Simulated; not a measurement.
# Cl12Pt4, PBE: a self-consistent calculation at fixed positions

Program: an electronic-structure code (development build), plane waves with its own PAW datasets. The cell is a known structure type with other elements put in, then strained and with its atoms displaced. It was generated, and needn't be a real material.

## Input

Lengths are in Å, energies in eV and positions fractional. Keys for the starting density, mixing and convergence are left out.

```yaml
crystal:
  lattice:
    - [-3.606219, 5.087004, -0.00273]
    - [3.657344, 0.030427, 10.869581]
    - [3.63939, 5.110505, 0.020329]
  atoms:
    - { symbol: Cl, position: [0.280794, 0.083606, 0.441167] }
    - { symbol: Cl, position: [0.784019, 0.075826, 0.011047] }
    - { symbol: Cl, position: [0.99895, 0.434411, 0.772312] }
    - { symbol: Cl, position: [0.466372, 0.431842, 0.255978] }
    - { symbol: Cl, position: [0.732856, 0.925296, 0.531086] }
    - { symbol: Cl, position: [0.179866, 0.937776, 0.060845] }
    - { symbol: Cl, position: [0.024624, 0.60424, 0.204472] }
    - { symbol: Cl, position: [0.526763, 0.562053, 0.710102] }
    - { symbol: Pt, position: [0.038137, 0.074762, 0.192594] }
    - { symbol: Pt, position: [0.212404, 0.420745, 0.025961] }
    - { symbol: Pt, position: [0.955399, 0.899803, 0.821435] }
    - { symbol: Pt, position: [0.789089, 0.596956, 0.954086] }
    - { symbol: Cl, position: [0.353536, 0.234771, 0.882298] }
    - { symbol: Cl, position: [0.888133, 0.250544, 0.31949] }
    - { symbol: Cl, position: [0.655475, 0.748483, 0.11325] }
    - { symbol: Cl, position: [0.126272, 0.756391, 0.630086] }
kpoints:
  mp_grid: { grid: [3, 2, 3], shift: [0.5, 0.0, 0.5] }
magnetization:
  spin_polarized: false
scf:
  occupations: { method: fermi_dirac }
  lower_state_search: "off"
hamiltonian:
  pseudopotentials: { kind: paw }
  xc: pbe
basis:
  ecutwfc: 420
```

## Result

- Free energy: -63049.5566 eV per cell, -3940.5973 eV per atom (its zero depends on the PAW datasets)
- Energy extrapolated to zero smearing: -63049.3064 eV per cell
- Valence electrons: 156
- k-points at the start of the run: 10
- Spin: not polarised

Electrons near each atom are the smooth valence density's integral over a sphere (radii in Å: Cl 1.28, Pt 1.40). The spheres may overlap, only waves up to 11 Å⁻¹ are summed, and the values aren't ionic charges.

| Atom | Electrons |
|---|---|
| Cl 1 | 6.10 |
| Cl 2 | 6.24 |
| Cl 3 | 6.14 |
| Cl 4 | 6.16 |
| Cl 5 | 6.15 |
| Cl 6 | 6.43 |
| Cl 7 | 6.11 |
| Cl 8 | 6.17 |
| Pt 9 | 17.19 |
| Pt 10 | 16.80 |
| Pt 11 | 16.82 |
| Pt 12 | 16.77 |
| Cl 13 | 6.15 |
| Cl 14 | 6.15 |
| Cl 15 | 6.30 |
| Cl 16 | 6.17 |

Long-wave Fourier components of the smooth valence density, as the integral over the cell of the density times exp(-iG·r), in electrons:

| h k l | d, Å | Re | Im |
|---|---|---|---|
| 0 1 0 | 10.858 | 0.97 | 4.27 |
| 0 1 1 | 5.726 | -35.0 | -5.26 |
| 0 0 1 | 5.705 | 44.8 | -2.96 |
| 1 -1 0 | 5.688 | 43.5 | -2.56 |
| 1 0 0 | 5.678 | 40.7 | -0.26 |
| 0 2 0 | 5.429 | 30.7 | -2.01 |
| 1 0 1 | 5.099 | 8.85 | -0.18 |
| 1 1 1 | 4.621 | -28.6 | -2.43 |
| 1 -1 1 | 4.609 | 33.9 | -0.80 |
| 0 2 1 | 4.601 | -3.33 | -3.62 |
| 1 -2 0 | 4.575 | -4.05 | -5.63 |
| 0 1 -1 | 4.569 | 4.19 | 6.56 |
| 1 1 0 | 4.561 | -1.16 | 5.60 |
| 1 2 1 | 3.723 | -0.35 | -5.20 |

This state isn't known to be the ground state.
